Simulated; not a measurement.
# LuMn6Sn6, revPBE: a self-consistent calculation at fixed positions

Program: an electronic-structure code (development build), plane waves with its own PAW datasets. The cell is a known structure type with other elements put in, at an estimated volume. It was generated, and needn't be a real material.

## Input

Lengths are in Å, energies in eV and positions fractional. Keys for the starting density, mixing and convergence are left out.

```yaml
crystal:
  lattice:
    - [5.586915, 0.0, 0.0]
    - [-2.793458, 4.838415, 0.0]
    - [0.0, 0.0, 8.721597]
  atoms:
    - { symbol: Lu, position: [0.0, 0.0, 0.0] }
    - { symbol: Mn, position: [0.5, 0.0, 0.2486] }
    - { symbol: Mn, position: [0.5, 0.5, 0.2486] }
    - { symbol: Mn, position: [0.0, 0.5, 0.2486] }
    - { symbol: Mn, position: [0.0, 0.5, 0.7514] }
    - { symbol: Mn, position: [0.5, 0.5, 0.7514] }
    - { symbol: Mn, position: [0.5, 0.0, 0.7514] }
    - { symbol: Sn, position: [0.3333, 0.6667, 0.5] }
    - { symbol: Sn, position: [0.6666, 0.3333, 0.5] }
    - { symbol: Sn, position: [0.3333, 0.6667, 0.0] }
    - { symbol: Sn, position: [0.6666, 0.3333, 0.0] }
    - { symbol: Sn, position: [0.0, 0.0, 0.3404] }
    - { symbol: Sn, position: [0.0, 0.0, 0.6596] }
kpoints:
  mp_grid: { grid: [4, 4, 2], shift: [0.0, 0.0, 0.5] }
magnetization:
  spin_polarized: false
scf:
  occupations: { method: fermi_dirac }
  lower_state_search: "off"
hamiltonian:
  pseudopotentials: { kind: paw }
  xc: revpbe
basis:
  ecutwfc: 420
```

## Result

- Free energy: -74333.8448 eV per cell, -5717.9881 eV per atom (its zero depends on the PAW datasets)
- Energy extrapolated to zero smearing: -74333.3876 eV per cell
- Valence electrons: 199
- k-points at the start of the run: 7
- Spin: not polarised

Electrons near each atom are the smooth valence density's integral over a sphere (radii in Å: Lu 1.40, Mn 1.40, Sn 1.40). The spheres may overlap, only waves up to 11 Å⁻¹ are summed, and the values aren't ionic charges.

| Atom | Electrons |
|---|---|
| Lu 1 | 22.83 |
| Mn 2 | 14.49 |
| Mn 3 | 14.49 |
| Mn 4 | 14.49 |
| Mn 5 | 14.49 |
| Mn 6 | 14.49 |
| Mn 7 | 14.49 |
| Sn 8 | 12.40 |
| Sn 9 | 12.40 |
| Sn 10 | 12.50 |
| Sn 11 | 12.50 |
| Sn 12 | 12.33 |
| Sn 13 | 12.33 |

Long-wave Fourier components of the smooth valence density, as its integral over the cell times exp(-iG·r), in electrons:

| h k l | d, Å | Re | Im |
|---|---|---|---|
| 0 0 1 | 8.722 | 10.4 | 0.00 |
| 0 1 0 | 4.838 | -4.65 | 0.00 |
| 1 0 0 | 4.838 | -4.66 | -0.01 |
| 1 -1 0 | 4.838 | -4.66 | -0.01 |
| 0 0 2 | 4.361 | -21.3 | 0.00 |
| 0 1 1 | 4.231 | 8.78 | 0.00 |
| 0 1 -1 | 4.231 | 8.78 | 0.00 |
| 1 0 1 | 4.231 | 8.78 | 0.00 |
| 1 0 -1 | 4.231 | 8.78 | 0.00 |
| 1 -1 1 | 4.231 | 8.78 | 0.00 |
| 1 -1 -1 | 4.231 | 8.78 | 0.00 |
| 0 1 2 | 3.239 | 15.0 | 0.00 |
| 0 1 -2 | 3.239 | 15.0 | 0.00 |
| 1 0 2 | 3.239 | 15.0 | -0.01 |

This state isn't known to be the ground state.
